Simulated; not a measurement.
# Ce2Ge2Os2, PBE: a self-consistent calculation at fixed positions

Program: an electronic-structure code (development build), plane waves with its own PAW datasets. The cell is a known structure type with other elements put in, then strained and with its atoms displaced. It was generated, and needn't be a real material.

## Input

Lengths are in Å, energies in eV and positions fractional. Keys for the starting density, mixing and convergence are left out.

```yaml
crystal:
  lattice:
    - [4.135675, -0.065074, 0.029819]
    - [-0.065074, 4.497592, -0.005341]
    - [0.049779, -0.008917, 7.123707]
  atoms:
    - { symbol: Ce, position: [0.246505, 0.242976, 0.67085] }
    - { symbol: Ce, position: [0.761658, 0.748562, 0.316788] }
    - { symbol: Ge, position: [0.226256, 0.234846, 0.183739] }
    - { symbol: Ge, position: [0.743747, 0.751282, 0.816205] }
    - { symbol: Os, position: [0.737879, 0.232828, 0.992125] }
    - { symbol: Os, position: [0.289036, 0.748301, 0.011466] }
kpoints:
  mp_grid: { grid: [4, 4, 3], shift: [0.0, 0.0, 0.0] }
magnetization:
  spin_polarized: false
scf:
  occupations: { method: gaussian, width: 0.1476 }
  lower_state_search: "off"
hamiltonian:
  pseudopotentials: { kind: paw }
  xc: pbe
basis:
  ecutwfc: 420
```

## Result

- Free energy: -44512.1957 eV per cell, -7418.6993 eV per atom (its zero depends on the PAW datasets)
- Energy extrapolated to zero smearing: -44512.1241 eV per cell
- Valence electrons: 84
- k-points at the start of the run: 26
- Spin: not polarised

Electrons near each atom are the smooth valence density's integral over a sphere (radii in Å: Ce 1.40, Ge 1.40, Os 1.40). The spheres may overlap, only waves up to 11 Å⁻¹ are summed, and the values aren't ionic charges.

| Atom | Electrons |
|---|---|
| Ce 1 | 9.33 |
| Ce 2 | 9.36 |
| Ge 3 | 13.37 |
| Ge 4 | 13.38 |
| Os 5 | 14.96 |
| Os 6 | 14.98 |

Long-wave Fourier components of the smooth valence density, as its integral over the cell times exp(-iG·r), in electrons:

| h k l | d, Å | Re | Im |
|---|---|---|---|
| 0 0 1 | 7.123 | 30.5 | -0.67 |
| 0 1 0 | 4.496 | 2.68 | 0.14 |
| 1 0 0 | 4.134 | -1.85 | 0.43 |
| 0 1 -1 | 3.806 | 8.52 | 1.02 |
| 0 1 1 | 3.798 | -5.68 | 0.00 |
| 1 0 1 | 3.598 | -13.2 | -1.19 |
| 0 0 2 | 3.562 | -0.67 | -1.05 |
| 1 0 -1 | 3.554 | 6.83 | 2.71 |
| 1 -1 0 | 3.090 | 10.7 | 3.23 |
| 1 1 0 | 2.998 | -10.3 | -3.14 |
| 1 -1 1 | 2.847 | -13.0 | 3.09 |
| 1 -1 -1 | 2.822 | -12.8 | 2.98 |
| 0 1 -2 | 2.795 | 17.9 | 0.14 |
| 0 1 2 | 2.789 | -17.6 | -1.18 |

This state isn't known to be the ground state.
